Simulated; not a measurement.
# Te2Pd2Rb2, a composed functional: a self-consistent calculation at fixed positions

Program: an electronic-structure code (development build), plane waves with its own PAW datasets. The cell is a known structure type with other elements put in, then strained and with its atoms displaced. It was generated, and needn't be a real material.

## Input

Lengths are in Å, energies in eV and positions fractional. Keys for the starting density, mixing and convergence are left out.

```yaml
crystal:
  lattice:
    - [5.804951, -0.016152, 7.3e-05]
    - [-0.013818, 4.954157, -0.009648]
    - [8.8e-05, -0.013689, 7.047813]
  atoms:
    - { symbol: Te, position: [0.259118, 0.939466, 0.308344] }
    - { symbol: Te, position: [0.707225, 0.991371, 0.713212] }
    - { symbol: Pd, position: [0.020605, 0.059628, 0.99085] }
    - { symbol: Pd, position: [0.479367, 0.001674, 0.041858] }
    - { symbol: Rb, position: [0.30149, 0.548281, 0.711627] }
    - { symbol: Rb, position: [0.775245, 0.43523, 0.291565] }
kpoints:
  mp_grid: { grid: [3, 4, 3], shift: [0.0, 0.5, 0.0] }
magnetization:
  spin_polarized: false
scf:
  occupations: { method: fermi_dirac }
  lower_state_search: "off"
hamiltonian:
  pseudopotentials: { kind: paw }
  xc: { exchange: { rpw86: 0.66, pbe: 0.34 }, correlation: pbe }
basis:
  ecutwfc: 420
```

## Result

- Free energy: -34618.2661 eV per cell, -5769.7110 eV per atom (its zero depends on the PAW datasets)
- Energy extrapolated to zero smearing: -34618.1942 eV per cell
- Valence electrons: 86
- k-points at the start of the run: 18
- Spin: not polarised

Electrons near each atom are the smooth valence density's integral over a sphere (radii in Å: Te 1.40, Pd 1.40, Rb 1.40). The spheres may overlap, only waves up to 11 Å⁻¹ are summed, and the values aren't ionic charges.

| Atom | Electrons |
|---|---|
| Te 1 | 14.29 |
| Te 2 | 14.13 |
| Pd 3 | 17.18 |
| Pd 4 | 17.45 |
| Rb 5 | 7.49 |
| Rb 6 | 7.47 |

Long-wave Fourier components of the smooth valence density, as its integral over the cell times exp(-iG·r), in electrons:

| h k l | d, Å | Re | Im |
|---|---|---|---|
| 0 0 1 | 7.048 | 20.4 | -2.71 |
| 1 0 0 | 5.805 | -5.51 | -4.29 |
| 0 1 0 | 4.954 | 42.1 | -0.87 |
| 1 0 1 | 4.481 | -10.4 | -2.94 |
| 1 0 -1 | 4.481 | 13.7 | -1.53 |
| 0 1 -1 | 4.060 | 22.8 | -4.91 |
| 0 1 1 | 4.046 | 22.5 | -8.69 |
| 1 -1 0 | 3.779 | -10.1 | 3.02 |
| 1 1 0 | 3.758 | 2.83 | -8.96 |
| 0 0 2 | 3.524 | -2.03 | -2.56 |
| 1 -1 1 | 3.334 | -24.5 | 10.7 |
| 1 -1 -1 | 3.326 | 30.1 | -6.11 |
| 1 1 -1 | 3.320 | 24.0 | -5.25 |
| 1 1 1 | 3.312 | -28.8 | -6.72 |

This state isn't known to be the ground state.
